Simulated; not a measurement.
# Al4Tb2Ge2Ga, PBE: a self-consistent calculation at fixed positions

Program: an electronic-structure code (development build), plane waves with its own PAW datasets. The cell is a known structure type with other elements put in, then strained and with its atoms displaced. It was generated, and needn't be a real material.

## Input

Lengths are in Å, energies in eV and positions fractional. Keys for the starting density, mixing and convergence are left out.

```yaml
crystal:
  lattice:
    - [-0.024232, 4.25706, 0.006271]
    - [4.206779, -0.024232, -0.003891]
    - [2.100376, 2.101746, -10.034493]
  atoms:
    - { symbol: Al, position: [0.106348, 0.589018, 0.855977] }
    - { symbol: Al, position: [0.565978, 0.101498, 0.851086] }
    - { symbol: Al, position: [0.957426, 0.441666, 0.141962] }
    - { symbol: Al, position: [0.413376, 0.93285, 0.133899] }
    - { symbol: Tb, position: [0.174561, 0.187289, 0.626141] }
    - { symbol: Tb, position: [0.824382, 0.79704, 0.381187] }
    - { symbol: Ge, position: [0.344772, 0.315582, 0.335595] }
    - { symbol: Ge, position: [0.664169, 0.627606, 0.68484] }
    - { symbol: Ga, position: [0.998163, 0.98648, 0.002688] }
kpoints:
  mp_grid: { grid: [4, 5, 2], shift: [0.0, 0.5, 0.0] }
magnetization:
  spin_polarized: false
scf:
  occupations: { method: fermi_dirac }
  lower_state_search: "off"
hamiltonian:
  pseudopotentials: { kind: paw }
  xc: pbe
basis:
  ecutwfc: 420
```

## Result

- Free energy: -34402.7258 eV per cell, -3822.5251 eV per atom (its zero depends on the PAW datasets)
- Energy extrapolated to zero smearing: -34401.8915 eV per cell
- Valence electrons: 91
- k-points at the start of the run: 22
- Spin: not polarised

Electrons near each atom are the smooth valence density's integral over a sphere (radii in Å: Al 1.40, Tb 1.40, Ge 1.40, Ga 1.40). The spheres may overlap, only waves up to 11 Å⁻¹ are summed, and the values aren't ionic charges.

| Atom | Electrons |
|---|---|
| Al 1 | 2.16 |
| Al 2 | 2.19 |
| Al 3 | 2.12 |
| Al 4 | 2.14 |
| Tb 5 | 16.93 |
| Tb 6 | 16.90 |
| Ge 7 | 12.94 |
| Ge 8 | 13.08 |
| Ga 9 | 12.52 |

Long-wave Fourier components of the smooth valence density, as its integral over the cell times exp(-iG·r), in electrons:

| h k l | d, Å | Re | Im |
|---|---|---|---|
| 0 0 1 | 10.036 | -19.1 | 1.34 |
| 0 0 2 | 5.018 | -3.18 | 1.32 |
| 1 0 0 | 4.167 | 11.3 | -0.13 |
| 1 0 1 | 4.162 | 7.51 | 0.12 |
| 0 1 1 | 4.119 | 11.4 | -0.13 |
| 0 1 0 | 4.116 | 7.65 | -0.88 |
| 1 0 -1 | 3.596 | 6.24 | 0.31 |
| 1 0 2 | 3.587 | 7.81 | -2.72 |
| 0 1 2 | 3.564 | 6.89 | 1.54 |
| 0 1 -1 | 3.558 | 6.75 | 4.39 |
| 0 0 3 | 3.345 | 44.0 | -5.83 |
| 1 -1 0 | 3.009 | 49.1 | -5.84 |
| 1 1 1 | 2.975 | 49.4 | 3.35 |
| 1 0 -2 | 2.925 | 22.5 | 0.84 |

This state isn't known to be the ground state.
